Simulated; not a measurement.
# AgCuS2, r2SCAN with spin-orbit coupling: a self-consistent calculation at fixed positions

Program: an electronic-structure code (development build), plane waves with its own PAW datasets. The cell is a known structure type with other elements put in, at an estimated volume. It was generated, and needn't be a real material.

## Input

Lengths are in Å, energies in eV and positions fractional. Keys for the starting density, mixing and convergence are left out.

```yaml
crystal:
  lattice:
    - [3.517406, 0.0, 0.0]
    - [-1.758703, 3.046164, 0.0]
    - [0.0, 0.0, 6.874017]
  atoms:
    - { symbol: Ag, position: [0.3333, 0.6667, 0.545] }
    - { symbol: Cu, position: [0.0, 0.0, 0.0], spin: 1, spin_axis: [0.0, 0.0, 1.0] }
    - { symbol: S, position: [0.3333, 0.6667, 0.186] }
    - { symbol: S, position: [0.6667, 0.3333, 0.814] }
kpoints:
  mp_grid: { grid: [6, 6, 3], shift: [0.0, 0.0, 0.5] }
magnetization:
  noncollinear: true
  spin_orbit: true
scf:
  occupations: { method: fermi_dirac }
hamiltonian:
  pseudopotentials: { kind: paw_fr }
  xc: r2scan
basis:
  ecutwfc: 500
```

## Result

- Free energy: -16036.9140 eV per cell, -4009.2285 eV per atom (its zero depends on the PAW datasets)
- Energy extrapolated to zero smearing: -16036.8612 eV per cell
- Valence electrons: 50
- k-points at the start of the run: 57
- Spin: spinor wavefunctions, with every site's spin moment under 0.01 μB

Electrons near each atom are the smooth valence density's integral over a sphere (radii in Å: Ag 1.40, Cu 1.40, S 1.32). The spheres may overlap, only waves up to 11 Å⁻¹ are summed, and the values aren't ionic charges.

| Atom | Electrons |
|---|---|
| Ag 1 | 17.96 |
| Cu 2 | 18.67 |
| S 3 | 5.28 |
| S 4 | 5.32 |

Long-wave Fourier components of the smooth valence density, as its integral over the cell times exp(-iG·r), in electrons:

| h k l | d, Å | Re | Im |
|---|---|---|---|
| 0 0 1 | 6.874 | 5.19 | 4.82 |
| 0 0 2 | 3.437 | 22.5 | -7.37 |
| 0 1 0 | 3.046 | 5.56 | 11.0 |
| 1 0 0 | 3.046 | 5.56 | -11.0 |
| 1 -1 0 | 3.046 | 5.55 | 11.0 |
| 0 1 1 | 2.785 | 19.6 | -11.6 |
| 0 1 -1 | 2.785 | 18.2 | -8.26 |
| 1 0 1 | 2.785 | 18.2 | 8.26 |
| 1 0 -1 | 2.785 | 19.6 | 11.6 |
| 1 -1 1 | 2.785 | 19.6 | -11.6 |
| 1 -1 -1 | 2.785 | 18.2 | -8.26 |
| 0 0 3 | 2.291 | 3.41 | 7.43 |
| 0 1 2 | 2.280 | 15.4 | 9.91 |
| 0 1 -2 | 2.280 | 2.95 | 4.61 |

This state isn't known to be the ground state.
